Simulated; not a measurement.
# Eu3Tm3Ag3, a composed functional: a self-consistent calculation at fixed positions

Program: an electronic-structure code (development build), plane waves with its own PAW datasets. The cell is a known structure type with other elements put in, at an estimated volume. It was generated, and needn't be a real material.

## Input

Lengths are in Å, energies in eV and positions fractional. Keys for the starting density, mixing and convergence are left out.

```yaml
crystal:
  lattice:
    - [7.74580473, 0.0, 0.0]
    - [-3.87290236, 6.70806628, 0.0]
    - [0.0, 0.0, 4.54562488]
  atoms:
    - { symbol: Eu, position: [0.0, 0.0, 0.0] }
    - { symbol: Tm, position: [0.58159, 0.0, 0.0] }
    - { symbol: Tm, position: [0.41841, 0.41841, 0.0] }
    - { symbol: Tm, position: [0.0, 0.58159, 0.0] }
    - { symbol: Eu, position: [0.3333, 0.6667, 0.5] }
    - { symbol: Eu, position: [0.6667, 0.3333, 0.5] }
    - { symbol: Ag, position: [0.25011, 0.0, 0.5] }
    - { symbol: Ag, position: [0.74989, 0.74989, 0.5] }
    - { symbol: Ag, position: [0.0, 0.25011, 0.5] }
kpoints:
  mp_grid: { grid: [3, 3, 4], shift: [0.0, 0.0, 0.0] }
magnetization:
  spin_polarized: false
scf:
  occupations: { method: fermi_dirac }
  lower_state_search: standard
hamiltonian:
  pseudopotentials: { kind: paw }
  xc: { exchange: r2scan, correlation: pbe }
basis:
  ecutwfc: 500
```

## Result

- Free energy: -87884.0583 eV per cell, -9764.8954 eV per atom (its zero depends on the PAW datasets)
- Energy extrapolated to zero smearing: -87883.4637 eV per cell
- Valence electrons: 177
- k-points at the start of the run: 19 (the crystal's symmetry wasn't imposed)
- Spin: not polarised

Electrons near each atom are the smooth valence density's integral over a sphere (radii in Å: Eu 1.40, Tm 1.40, Ag 1.40). The spheres may overlap, only waves up to 11 Å⁻¹ are summed, and the values aren't ionic charges.

| Atom | Electrons |
|---|---|
| Eu 1 | 14.80 |
| Tm 2 | 20.86 |
| Tm 3 | 20.86 |
| Tm 4 | 20.86 |
| Eu 5 | 14.87 |
| Eu 6 | 14.87 |
| Ag 7 | 18.13 |
| Ag 8 | 18.13 |
| Ag 9 | 18.13 |

Long-wave Fourier components of the smooth valence density, as its integral over the cell times exp(-iG·r), in electrons:

| h k l | d, Å | Re | Im |
|---|---|---|---|
| 0 1 0 | 6.708 | 1.81 | 0.00 |
| 1 0 0 | 6.708 | 1.81 | 0.00 |
| 1 -1 0 | 6.708 | 1.80 | 0.00 |
| 0 0 1 | 4.546 | -3.16 | -0.02 |
| 1 1 0 | 3.873 | -1.75 | 3.13 |
| 1 -2 0 | 3.873 | -1.74 | 3.13 |
| 2 -1 0 | 3.873 | -1.74 | -3.13 |
| 0 1 1 | 3.763 | -4.89 | 0.01 |
| 0 1 -1 | 3.763 | -4.89 | -0.02 |
| 1 0 1 | 3.763 | -4.89 | 0.01 |
| 1 0 -1 | 3.763 | -4.89 | -0.02 |
| 1 -1 1 | 3.763 | -4.88 | 0.02 |
| 1 -1 -1 | 3.763 | -4.88 | -0.02 |
| 0 2 0 | 3.354 | 20.3 | 0.00 |

This state isn't known to be the ground state.
